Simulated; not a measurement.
# OI, PBE0: a self-consistent calculation at fixed positions

Program: an electronic-structure code (development build), plane waves with its own PAW datasets. The cell is a known structure type with other elements put in, at an estimated volume. It was generated, and needn't be a real material.

## Input

Lengths are in Å, energies in eV and positions fractional. Keys for the starting density, mixing and convergence are left out.

```yaml
crystal:
  lattice:
    - [3.870092, 0.0, 0.0]
    - [0.0, 3.870092, 0.0]
    - [0.0, 0.0, 3.870092]
  atoms:
    - { symbol: O, position: [0.0, 0.0, 0.0] }
    - { symbol: I, position: [0.5, 0.5, 0.5] }
kpoints:
  mp_grid: { grid: [3, 3, 3], shift: [0, 0, 0] }
magnetization:
  spin_polarized: false
scf:
  occupations: { method: fermi_dirac }
hamiltonian:
  pseudopotentials: { kind: paw }
  xc: pbe0
basis:
  ecutwfc: 420
```

## Result

The hybrid ran on the mesh above. Its free energy and density were then corrected to a 5×5×5 mesh, by adding the change that a PBE run showed between the two meshes.

- Free energy: -8075.8670 eV per cell, -4037.9335 eV per atom (its zero depends on the PAW datasets)
- Valence electrons: 23
- k-points at the start of the run: 4
- Spin: not polarised

Electrons near each atom are the smooth valence density's integral over a sphere (radii in Å: O 0.95, I 1.40). The spheres may overlap, only waves up to 11 Å⁻¹ are summed, and the values aren't ionic charges.

| Atom | Electrons |
|---|---|
| O 1 | 5.17 |
| I 2 | 14.60 |

Long-wave Fourier components of the smooth valence density, as its integral over the cell times exp(-iG·r), in electrons:

| h k l | d, Å | Re | Im |
|---|---|---|---|
| 0 0 1 | 3.870 | -6.89 | 0.00 |
| 0 1 0 | 3.870 | -6.89 | 0.00 |
| 1 0 0 | 3.870 | -6.89 | 0.00 |
| 0 1 1 | 2.737 | 13.2 | 0.00 |
| 0 1 -1 | 2.737 | 13.2 | 0.00 |
| 1 0 1 | 2.737 | 13.2 | 0.00 |
| 1 0 -1 | 2.737 | 13.2 | 0.00 |
| 1 1 0 | 2.737 | 13.2 | 0.00 |
| 1 -1 0 | 2.737 | 13.2 | 0.00 |
| 1 1 1 | 2.234 | -4.18 | 0.00 |
| 1 1 -1 | 2.234 | -4.18 | 0.00 |
| 1 -1 1 | 2.234 | -4.18 | 0.00 |
| 1 -1 -1 | 2.234 | -4.18 | 0.00 |
| 0 0 2 | 1.935 | 8.94 | 0.00 |

A later search on this cell and these settings reached a state 242 meV per atom lower, so the state above isn't the ground state.
